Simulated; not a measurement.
# Mn2Ge2O6, r2SCAN: a self-consistent calculation at fixed positions

Program: an electronic-structure code (development build), plane waves with its own PAW datasets. The cell is a slab in vacuum. It was generated, and needn't be a real material.

## Input

Lengths are in Å, energies in eV and positions fractional. Keys for the starting density, mixing and convergence are left out.

```yaml
crystal:
  lattice:
    - [7.416963, 0.0, 0.0]
    - [0.797415, 5.462262, 0.0]
    - [0.0, 0.0, 19.09479176]
  atoms:
    - { symbol: Mn, position: [0.905847, 0.16141, 0.55485244], spin: 4.5 }
    - { symbol: Mn, position: [0.194272, 0.696834, 0.53630068], spin: -4.5 }
    - { symbol: Ge, position: [0.723367, 0.734368, 0.54546255] }
    - { symbol: Ge, position: [0.395315, 0.116785, 0.5391088] }
    - { symbol: O, position: [0.96159, 0.788698, 0.50078206] }
    - { symbol: O, position: [0.641256, 0.092688, 0.51994654] }
    - { symbol: O, position: [0.313864, 0.433922, 0.48302721] }
    - { symbol: O, position: [0.698361, 0.592373, 0.45453968] }
    - { symbol: O, position: [0.992228, 0.291606, 0.44514756] }
    - { symbol: O, position: [0.303261, 0.971696, 0.46546397] }
kpoints:
  mp_grid: { grid: [3, 4, 1], shift: [0.0, 0.0, 0.0] }
magnetization:
  spin_polarized: true
scf:
  occupations: { method: fermi_dirac, width: 0.1366 }
hamiltonian:
  pseudopotentials: { kind: paw }
  xc: r2scan
efield:
  axis: 3
  dipole_correction: true
  amplitude: -0.257
basis:
  ecutwfc: 500
```

## Result

- Free energy: -19811.1655 eV per cell, -1981.1166 eV per atom (its zero depends on the PAW datasets)
- Energy extrapolated to zero smearing: -19811.0692 eV per cell
- Valence electrons: 94
- k-points at the start of the run: 7
- Spin: collinear
- Total spin moment of the cell: about 4.0 μB

Electrons near each atom are the smooth valence density's integral over a sphere (radii in Å: Mn 1.40, Ge 1.40, O 0.95). The spheres may overlap, only waves up to 11 Å⁻¹ are summed, and the values aren't ionic charges. The spin moments are the program's own, from other spheres that don't overlap.

| Atom | Electrons | Spin moment, μB |
|---|---|---|
| Mn 1 | 13.69 | 4.11 |
| Mn 2 | 14.46 | -3.39 |
| Ge 3 | 13.09 | -0.02 |
| Ge 4 | 13.55 | -0.01 |
| O 5 | 5.62 | 0.09 |
| O 6 | 5.67 | 0.03 |
| O 7 | 5.50 | 0.29 |
| O 8 | 5.30 | 0.96 |
| O 9 | 5.09 | 1.65 |
| O 10 | 5.51 | 0.35 |

Long-wave Fourier components of the smooth valence density, as its integral over the cell times exp(-iG·r), in electrons:

| h k l | d, Å | Re | Im |
|---|---|---|---|
| 0 0 1 | 19.095 | -89.9 | 10.6 |
| 0 0 2 | 9.547 | 78.5 | -19.5 |
| 1 0 0 | 7.339 | 5.32 | 0.28 |
| 1 0 1 | 6.851 | -6.75 | 0.79 |
| 1 0 -1 | 6.851 | -2.75 | -0.37 |
| 0 0 3 | 6.365 | -61.9 | 25.7 |
| 1 0 2 | 5.819 | 6.83 | -2.61 |
| 1 0 -2 | 5.819 | -0.48 | -0.53 |
| 0 1 0 | 5.462 | 10.8 | 4.12 |
| 0 1 1 | 5.252 | -11.4 | 0.57 |
| 0 1 -1 | 5.252 | -9.23 | -9.26 |
| 1 0 3 | 4.809 | -5.64 | 4.75 |
| 1 0 -3 | 4.809 | 3.73 | 2.18 |
| 0 0 4 | 4.774 | 42.8 | -28.9 |

This state isn't known to be the ground state.
